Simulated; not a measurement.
# Ce3Tl, a composed functional: a self-consistent calculation at fixed positions

Program: an electronic-structure code (development build), plane waves with its own PAW datasets. The cell is strained, with displaced atoms. It was generated, and needn't be a real material.

## Input

Lengths are in Å, energies in eV and positions fractional. Keys for the starting density, mixing and convergence are left out.

```yaml
crystal:
  lattice:
    - [5.028815, -0.047578, -0.032238]
    - [-0.047578, 5.025266, 0.061639]
    - [-0.032238, 0.061639, 5.241199]
  atoms:
    - { symbol: Ce, position: [0.970059, 0.495118, 0.490698] }
    - { symbol: Ce, position: [0.499618, 0.002554, 0.466524] }
    - { symbol: Ce, position: [0.50977, 0.508169, 0.044124] }
    - { symbol: Tl, position: [0.016789, 0.000145, 0.98689] }
kpoints:
  mp_grid: { grid: [4, 4, 4], shift: [0.5, 0.0, 0.0] }
magnetization:
  spin_polarized: false
scf:
  occupations: { method: fermi_dirac, width: 0.0149 }
  lower_state_search: "off"
hamiltonian:
  pseudopotentials: { kind: paw }
  xc:
    exchange: { pbe: { weight: 1.0, kappa: 0.885, mu: 0.1251 } }
    correlation: { pbe: { weight: 1.0, beta: 0.0686 } }
basis:
  ecutwfc: 420
```

## Result

- Free energy: -30707.4095 eV per cell, -7676.8524 eV per atom (its zero depends on the PAW datasets)
- Energy extrapolated to zero smearing: -30707.3999 eV per cell
- Valence electrons: 49
- k-points at the start of the run: 32
- Spin: not polarised

Electrons near each atom are the smooth valence density's integral over a sphere (radii in Å: Ce 1.40, Tl 1.40). The spheres may overlap, only waves up to 11 Å⁻¹ are summed, and the values aren't ionic charges.

| Atom | Electrons |
|---|---|
| Ce 1 | 9.34 |
| Ce 2 | 9.35 |
| Ce 3 | 9.35 |
| Tl 4 | 11.30 |

Long-wave Fourier components of the smooth valence density, as the integral over the cell of the density times exp(-iG·r), in electrons:

| h k l | d, Å | Re | Im |
|---|---|---|---|
| 0 0 1 | 5.240 | 1.75 | -3.81 |
| 1 0 0 | 5.028 | 1.77 | 0.99 |
| 0 1 0 | 5.024 | 1.98 | 0.02 |
| 0 1 1 | 3.670 | 2.76 | 2.05 |
| 1 0 -1 | 3.650 | 2.28 | -4.94 |
| 1 0 1 | 3.606 | 2.79 | 1.60 |
| 1 -1 0 | 3.587 | 2.41 | -1.98 |
| 0 1 -1 | 3.584 | 2.67 | -0.89 |
| 1 1 0 | 3.521 | 2.46 | -2.68 |
| 1 -1 -1 | 2.996 | 20.0 | -0.48 |
| 1 1 1 | 2.933 | 19.1 | 0.21 |
| 1 -1 1 | 2.925 | 19.2 | 0.54 |
| 1 1 -1 | 2.911 | 19.1 | -0.78 |
| 0 0 2 | 2.620 | 15.3 | 1.10 |

This state isn't known to be the ground state. Spin polarisation was switched off, and a magnetic state may lie much lower.
